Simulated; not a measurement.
# Pd2F6K2, LDA: a self-consistent calculation at fixed positions

Program: an electronic-structure code (development build), plane waves with its own PAW datasets. The cell is a known structure type with other elements put in, at an estimated volume. It was generated, and needn't be a real material.

## Input

Lengths are in Å, energies in eV and positions fractional. Keys for the starting density, mixing and convergence are left out.

```yaml
crystal:
  lattice:
    - [4.38844287, 0.0, 0.0]
    - [0.0, 4.38844287, 0.0]
    - [0.0, 0.0, 8.77688574]
  atoms:
    - { symbol: Pd, position: [0.0, 0.0, 0.0], spin: 2.0 }
    - { symbol: Pd, position: [0.0, 0.0, 0.5], spin: -2.0 }
    - { symbol: F, position: [0.5, 0.0, 0.0] }
    - { symbol: F, position: [0.5, 0.0, 0.5] }
    - { symbol: F, position: [0.0, 0.5, 0.0] }
    - { symbol: F, position: [0.0, 0.5, 0.5] }
    - { symbol: F, position: [0.0, 0.0, 0.25] }
    - { symbol: F, position: [0.0, 0.0, 0.75] }
    - { symbol: K, position: [0.5, 0.5, 0.25] }
    - { symbol: K, position: [0.5, 0.5, 0.75] }
kpoints:
  mp_grid: { grid: [4, 4, 2], shift: [0.5, 0.5, 0.5] }
magnetization:
  spin_polarized: true
scf:
  occupations: { method: fermi_dirac, width: 0.012 }
hamiltonian:
  pseudopotentials: { kind: paw }
  xc: lda
basis:
  ecutwfc: 420
```

## Result

- Free energy: -21444.9372 eV per cell, -2144.4937 eV per atom (its zero depends on the PAW datasets)
- Energy extrapolated to zero smearing: -21444.9372 eV per cell
- Valence electrons: 96
- k-points at the start of the run: 3
- Spin: collinear, with every site's spin moment under 0.01 μB

Electrons near each atom are the smooth valence density's integral over a sphere (radii in Å: Pd 1.40, F 0.96, K 1.40). The spheres may overlap, only waves up to 11 Å⁻¹ are summed, and the values aren't ionic charges.

| Atom | Electrons |
|---|---|
| Pd 1 | 16.96 |
| Pd 2 | 16.96 |
| F 3 | 6.62 |
| F 4 | 6.62 |
| F 5 | 6.62 |
| F 6 | 6.62 |
| F 7 | 6.62 |
| F 8 | 6.62 |
| K 9 | 7.77 |
| K 10 | 7.77 |

Long-wave Fourier components of the smooth valence density, as its integral over the cell times exp(-iG·r), in electrons:

| h k l | d, Å | Re | Im |
|---|---|---|---|
| 0 0 2 | 4.388 | 28.1 | 0.00 |
| 0 1 0 | 4.388 | 28.1 | 0.00 |
| 1 0 0 | 4.388 | 28.1 | 0.00 |
| 0 1 2 | 3.103 | 22.8 | 0.00 |
| 0 1 -2 | 3.103 | 22.8 | 0.00 |
| 1 0 2 | 3.103 | 22.8 | 0.00 |
| 1 0 -2 | 3.103 | 22.8 | 0.00 |
| 1 1 0 | 3.103 | 22.8 | 0.00 |
| 1 -1 0 | 3.103 | 22.8 | 0.00 |
| 1 1 2 | 2.534 | -17.9 | 0.00 |
| 1 1 -2 | 2.534 | -17.9 | 0.00 |
| 1 -1 2 | 2.534 | -17.9 | 0.00 |
| 1 -1 -2 | 2.534 | -17.9 | 0.00 |
| 0 0 4 | 2.194 | 49.8 | 0.00 |

This state isn't known to be the ground state.
